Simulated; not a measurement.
# O3TiPr, a composed functional: a self-consistent calculation at fixed positions

Program: an electronic-structure code (development build), plane waves with its own PAW datasets. The cell is a known structure type with other elements put in, at an estimated volume. It was generated, and needn't be a real material.

## Input

Lengths are in Å, energies in eV and positions fractional. Keys for the starting density, mixing and convergence are left out.

```yaml
crystal:
  lattice:
    - [3.871985, 0.0, 0.0]
    - [0.0, 3.871985, 0.0]
    - [0.0, 0.0, 3.871985]
  atoms:
    - { symbol: O, position: [0.5, 0.5, 0.0] }
    - { symbol: O, position: [0.0, 0.5, 0.5] }
    - { symbol: O, position: [0.5, 0.0, 0.5] }
    - { symbol: Ti, position: [0.5, 0.5, 0.5] }
    - { symbol: Pr, position: [0.0, 0.0, 0.0] }
kpoints:
  mp_grid: { grid: [3, 3, 3], shift: [0, 0, 0] }
magnetization:
  spin_polarized: false
scf:
  occupations: { method: fermi_dirac }
hamiltonian:
  pseudopotentials: { kind: paw }
  xc:
    exchange: pbe
    correlation: pbe
    exx: { coeff: 0.207, omega: 0.275 }
basis:
  ecutwfc: 420
```

## Result

The hybrid ran on the mesh above. Its free energy and density were then corrected to a 5×5×5 mesh, by adding the change that a PBE run showed between the two meshes.

- Free energy: -11144.7506 eV per cell, -2228.9501 eV per atom (its zero depends on the PAW datasets)
- Valence electrons: 43
- k-points at the start of the run: 4
- Spin: not polarised

Electrons near each atom are the smooth valence density's integral over a sphere (radii in Å: O 0.95, Ti 1.40, Pr 1.40). The spheres may overlap, only waves up to 11 Å⁻¹ are summed, and the values aren't ionic charges.

| Atom | Electrons |
|---|---|
| O 1 | 5.80 |
| O 2 | 5.80 |
| O 3 | 5.80 |
| Ti 4 | 12.36 |
| Pr 5 | 10.31 |

Long-wave Fourier components of the smooth valence density, as the integral over the cell of the density times exp(-iG·r), in electrons:

| h k l | d, Å | Re | Im |
|---|---|---|---|
| 0 0 1 | 3.872 | -6.20 | 0.00 |
| 0 1 0 | 3.872 | -6.20 | 0.00 |
| 1 0 0 | 3.872 | -6.20 | 0.00 |
| 0 1 1 | 2.738 | 7.33 | 0.00 |
| 0 1 -1 | 2.738 | 7.33 | 0.00 |
| 1 0 1 | 2.738 | 7.33 | 0.00 |
| 1 0 -1 | 2.738 | 7.33 | 0.00 |
| 1 1 0 | 2.738 | 7.33 | 0.00 |
| 1 -1 0 | 2.738 | 7.33 | 0.00 |
| 1 1 1 | 2.236 | 8.41 | 0.00 |
| 1 1 -1 | 2.236 | 8.41 | 0.00 |
| 1 -1 1 | 2.236 | 8.41 | 0.00 |
| 1 -1 -1 | 2.236 | 8.41 | 0.00 |
| 0 0 2 | 1.936 | 15.4 | 0.00 |

A later search on this cell and these settings reached a lower state, so the state above isn't the ground state. Spin polarisation was switched off, and a magnetic state may lie much lower.
